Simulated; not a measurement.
# Sn8Au2, PBE: a self-consistent calculation at fixed positions

Program: an electronic-structure code (development build), plane waves with its own PAW datasets. The cell is a crystal's, with a point defect. It was generated, and needn't be a real material.

## Input

Lengths are in Å, energies in eV and positions fractional. Keys for the starting density, mixing and convergence are left out.

```yaml
crystal:
  lattice:
    - [-6.679561, -0.005731, -0.0547]
    - [-0.005734, -6.417185, 0.007725]
    - [0.052031, 3.201653, 5.777339]
  atoms:
    - { symbol: Sn, position: [0.854012, 0.795576, 0.225661] }
    - { symbol: Sn, position: [0.143625, 0.452764, 0.196065] }
    - { symbol: Sn, position: [0.645817, 0.305785, 0.312915] }
    - { symbol: Sn, position: [0.356593, 0.018643, 0.258033] }
    - { symbol: Au, position: [0.018368, 0.948828, 0.005956] }
    - { symbol: Sn, position: [0.531712, 0.47206, 0.986788] }
    - { symbol: Sn, position: [0.681155, 0.643172, 0.694918] }
    - { symbol: Sn, position: [0.329235, 0.032805, 0.711159] }
    - { symbol: Au, position: [0.850117, 0.141134, 0.73983] }
    - { symbol: Sn, position: [0.128216, 0.547933, 0.7645] }
kpoints:
  mp_grid: { grid: [3, 3, 3], shift: [0.0, 0.5, 0.5] }
magnetization:
  spin_polarized: false
scf:
  occupations: { method: fermi_dirac }
  lower_state_search: "off"
hamiltonian:
  pseudopotentials: { kind: paw }
  xc: pbe
basis:
  ecutwfc: 420
```

## Result

- Free energy: -74488.2984 eV per cell, -7448.8298 eV per atom (its zero depends on the PAW datasets)
- Energy extrapolated to zero smearing: -74488.2233 eV per cell
- Valence electrons: 150
- k-points at the start of the run: 14
- Spin: not polarised

Electrons near each atom are the smooth valence density's integral over a sphere (radii in Å: Sn 1.40, Au 1.40). The spheres may overlap, only waves up to 11 Å⁻¹ are summed, and the values aren't ionic charges.

| Atom | Electrons |
|---|---|
| Sn 1 | 12.43 |
| Sn 2 | 12.20 |
| Sn 3 | 12.49 |
| Sn 4 | 12.33 |
| Au 5 | 18.22 |
| Sn 6 | 12.38 |
| Sn 7 | 12.40 |
| Sn 8 | 12.16 |
| Au 9 | 17.75 |
| Sn 10 | 12.34 |

Long-wave Fourier components of the smooth valence density, as its integral over the cell times exp(-iG·r), in electrons:

| h k l | d, Å | Re | Im |
|---|---|---|---|
| 1 0 0 | 6.679 | 12.5 | 6.07 |
| 0 0 1 | 5.781 | 21.9 | 5.72 |
| 0 1 0 | 5.617 | 7.15 | -3.92 |
| 0 1 -1 | 5.605 | 0.12 | 5.21 |
| 1 0 -1 | 4.407 | 18.2 | -12.0 |
| 1 0 1 | 4.335 | 8.31 | -0.79 |
| 1 1 -1 | 4.314 | 3.58 | -0.81 |
| 1 -1 0 | 4.313 | 12.3 | -14.8 |
| 1 1 0 | 4.285 | 11.6 | 5.78 |
| 1 -1 1 | 4.273 | 3.56 | -2.20 |
| 2 0 0 | 3.339 | -2.95 | -2.35 |
| 0 1 1 | 3.307 | 0.20 | 6.35 |
| 0 1 -2 | 3.300 | -11.3 | 8.89 |
| 0 2 -1 | 3.209 | -19.6 | 5.87 |

This state isn't known to be the ground state.
